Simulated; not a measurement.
# CdNi3C, r2SCAN: a self-consistent calculation at fixed positions

Program: an electronic-structure code (development build), plane waves with its own PAW datasets. The cell is a known structure type with other elements put in, at an estimated volume. It was generated, and needn't be a real material.

## Input

Lengths are in Å, energies in eV and positions fractional. Keys for the starting density, mixing and convergence are left out.

```yaml
crystal:
  lattice:
    - [3.847682, 0.0, 0.0]
    - [0.0, 3.847682, 0.0]
    - [0.0, 0.0, 3.847682]
  atoms:
    - { symbol: Cd, position: [0.0, 0.0, 0.0] }
    - { symbol: Ni, position: [0.0, 0.5, 0.5] }
    - { symbol: Ni, position: [0.5, 0.0, 0.5] }
    - { symbol: Ni, position: [0.5, 0.5, 0.0] }
    - { symbol: C, position: [0.5, 0.5, 0.5] }
kpoints:
  mp_grid: { grid: [5, 5, 5], shift: [0.0, 0.0, 0.0] }
magnetization:
  spin_polarized: false
scf:
  occupations: { method: fermi_dirac }
  lower_state_search: "off"
hamiltonian:
  pseudopotentials: { kind: paw }
  xc: r2scan
basis:
  ecutwfc: 500
```

## Result

- Free energy: -26055.6703 eV per cell, -5211.1341 eV per atom (its zero depends on the PAW datasets)
- Energy extrapolated to zero smearing: -26055.6055 eV per cell
- Valence electrons: 78
- k-points at the start of the run: 10
- Spin: not polarised

Electrons near each atom are the smooth valence density's integral over a sphere (radii in Å: Cd 1.40, Ni 1.38, C 1.06). The spheres may overlap, only waves up to 11 Å⁻¹ are summed, and the values aren't ionic charges.

| Atom | Electrons |
|---|---|
| Cd 1 | 18.98 |
| Ni 2 | 18.17 |
| Ni 3 | 18.17 |
| Ni 4 | 18.17 |
| C 5 | 4.05 |

Long-wave Fourier components of the smooth valence density, as its integral over the cell times exp(-iG·r), in electrons:

| h k l | d, Å | Re | Im |
|---|---|---|---|
| 0 0 1 | 3.848 | -2.43 | 0.00 |
| 0 1 0 | 3.848 | -2.43 | 0.00 |
| 1 0 0 | 3.848 | -2.43 | 0.00 |
| 0 1 1 | 2.721 | 1.62 | 0.00 |
| 0 1 -1 | 2.721 | 1.62 | 0.00 |
| 1 0 1 | 2.721 | 1.62 | 0.00 |
| 1 0 -1 | 2.721 | 1.62 | 0.00 |
| 1 1 0 | 2.721 | 1.62 | 0.00 |
| 1 -1 0 | 2.721 | 1.62 | 0.00 |
| 1 1 1 | 2.221 | 43.0 | 0.00 |
| 1 1 -1 | 2.221 | 43.0 | 0.00 |
| 1 -1 1 | 2.221 | 43.0 | 0.00 |
| 1 -1 -1 | 2.221 | 43.0 | 0.00 |
| 0 0 2 | 1.924 | 40.3 | 0.00 |

This state isn't known to be the ground state.
